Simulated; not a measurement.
# Al2N2, r2SCAN: a self-consistent calculation at fixed positions

Program: an electronic-structure code (development build), plane waves with its own PAW datasets. The cell matches entry 9008860 of the Crystallography Open Database, at 1.016 times its volume per atom.

## Input

Lengths are in Å, energies in eV and positions fractional. Keys for the starting density, mixing and convergence are left out.

```yaml
crystal:
  lattice:
    - [3.12745252, 0.0, 0.0]
    - [-1.56372626, 2.70845833, 0.0]
    - [0.0, 0.0, 5.00432616]
  atoms:
    - { symbol: Al, position: [0.33333, 0.66667, 0.0] }
    - { symbol: Al, position: [0.66666, 0.33333, 0.5] }
    - { symbol: "N", position: [0.33333, 0.66667, 0.385] }
    - { symbol: "N", position: [0.66666, 0.33333, 0.885] }
kpoints:
  mp_grid: { grid: [7, 7, 4], shift: [0.0, 0.0, 0.5] }
magnetization:
  spin_polarized: false
scf:
  occupations: { method: methfessel_paxton, width: 0.1955 }
  lower_state_search: "off"
hamiltonian:
  pseudopotentials: { kind: paw }
  xc: r2scan
basis:
  ecutwfc: 500
```

## Result

- Free energy: -1856.9578 eV per cell, -464.2395 eV per atom (its zero depends on the PAW datasets)
- Energy extrapolated to zero smearing: -1856.9578 eV per cell
- Valence electrons: 16
- k-points at the start of the run: 16
- Spin: not polarised

Electrons near each atom are the smooth valence density's integral over a sphere (radii in Å: Al 1.40, N 1.02). The spheres may overlap, only waves up to 11 Å⁻¹ are summed, and the values aren't ionic charges.

| Atom | Electrons |
|---|---|
| Al 1 | 3.35 |
| Al 2 | 3.35 |
| N 3 | 5.20 |
| N 4 | 5.20 |

Long-wave Fourier components of the smooth valence density, as its integral over the cell times exp(-iG·r), in electrons:

| h k l | d, Å | Re | Im |
|---|---|---|---|
| 0 1 0 | 2.708 | -3.62 | 0.00 |
| 1 0 0 | 2.708 | -3.62 | 0.00 |
| 1 -1 0 | 2.708 | -3.62 | 0.00 |
| 0 0 2 | 2.502 | 1.08 | 6.06 |
| 0 1 1 | 2.382 | 3.27 | -3.53 |
| 0 1 -1 | 2.382 | -3.27 | -3.53 |
| 1 0 1 | 2.382 | -3.27 | 3.53 |
| 1 0 -1 | 2.382 | 3.27 | 3.53 |
| 1 -1 1 | 2.382 | 3.27 | -3.53 |
| 1 -1 -1 | 2.382 | -3.27 | -3.53 |
| 0 1 2 | 1.838 | -0.15 | -1.72 |
| 0 1 -2 | 1.838 | -0.15 | 1.72 |
| 1 0 2 | 1.838 | -0.15 | -1.72 |
| 1 0 -2 | 1.838 | -0.15 | 1.72 |

This state isn't known to be the ground state.
